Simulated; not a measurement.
# Ag6Se4Hg2, r2SCAN: a self-consistent calculation at fixed positions

Program: an electronic-structure code (development build), plane waves with its own PAW datasets. The cell is a known structure type with other elements put in, at an estimated volume. It was generated, and needn't be a real material.

## Input

Lengths are in Å, energies in eV and positions fractional. Keys for the starting density, mixing and convergence are left out.

```yaml
crystal:
  lattice:
    - [0.0, 4.23351, 0.0]
    - [7.999192, -2.116755, 0.0]
    - [3.448625, 0.0, -7.774933]
  atoms:
    - { symbol: Ag, position: [0.0568, 0.1136, 0.601] }
    - { symbol: Ag, position: [0.9432, 0.8864, 0.399] }
    - { symbol: Se, position: [0.5192, 0.0384, 0.7801] }
    - { symbol: Se, position: [0.4808, 0.9616, 0.2199] }
    - { symbol: Ag, position: [0.5922, 0.1844, 0.3559] }
    - { symbol: Ag, position: [0.4078, 0.8156, 0.6441] }
    - { symbol: Ag, position: [0.6891, 0.3782, 0.5587] }
    - { symbol: Ag, position: [0.3109, 0.6218, 0.4413] }
    - { symbol: Se, position: [0.1993, 0.3986, 0.3029] }
    - { symbol: Se, position: [0.8007, 0.6014, 0.6971] }
    - { symbol: Hg, position: [0.1358, 0.2716, 0.9531] }
    - { symbol: Hg, position: [0.8642, 0.7284, 0.0469] }
kpoints:
  mp_grid: { grid: [5, 3, 3], shift: [0.5, 0.0, 0.0] }
magnetization:
  spin_polarized: false
scf:
  occupations: { method: fermi_dirac, width: 0.1353 }
  lower_state_search: "off"
hamiltonian:
  pseudopotentials: { kind: paw }
  xc: r2scan
basis:
  ecutwfc: 500
```

## Result

- Free energy: -95191.5010 eV per cell, -7932.6251 eV per atom (its zero depends on the PAW datasets)
- Energy extrapolated to zero smearing: -95191.3457 eV per cell
- Valence electrons: 218
- k-points at the start of the run: 23
- Spin: not polarised

Electrons near each atom are the smooth valence density's integral over a sphere (radii in Å: Ag 1.40, Se 1.40, Hg 1.40). The spheres may overlap, only waves up to 11 Å⁻¹ are summed, and the values aren't ionic charges.

| Atom | Electrons |
|---|---|
| Ag 1 | 18.24 |
| Ag 2 | 18.24 |
| Se 3 | 15.13 |
| Se 4 | 15.13 |
| Ag 5 | 18.21 |
| Ag 6 | 18.21 |
| Ag 7 | 18.20 |
| Ag 8 | 18.20 |
| Se 9 | 15.07 |
| Se 10 | 15.07 |
| Hg 11 | 18.46 |
| Hg 12 | 18.46 |

Long-wave Fourier components of the smooth valence density, as its integral over the cell times exp(-iG·r), in electrons:

| h k l | d, Å | Re | Im |
|---|---|---|---|
| 0 0 1 | 7.775 | -52.1 | 0.00 |
| 0 1 0 | 7.312 | 15.3 | 0.00 |
| 0 1 1 | 6.904 | -0.08 | 0.00 |
| 0 1 -1 | 4.494 | 3.94 | 0.00 |
| 1 0 0 | 4.066 | -5.45 | 0.00 |
| 1 -1 0 | 4.066 | -5.45 | 0.00 |
| 0 2 1 | 3.990 | 3.40 | 0.00 |
| 0 0 2 | 3.888 | 5.44 | 0.00 |
| 1 0 1 | 3.783 | 4.72 | 0.00 |
| 1 -1 -1 | 3.783 | 4.72 | 0.00 |
| 0 2 0 | 3.656 | -13.3 | 0.00 |
| 0 2 2 | 3.452 | -42.6 | 0.00 |
| 1 0 -1 | 3.447 | 23.3 | 0.00 |
| 1 -1 1 | 3.447 | 23.3 | 0.00 |

This state isn't known to be the ground state.
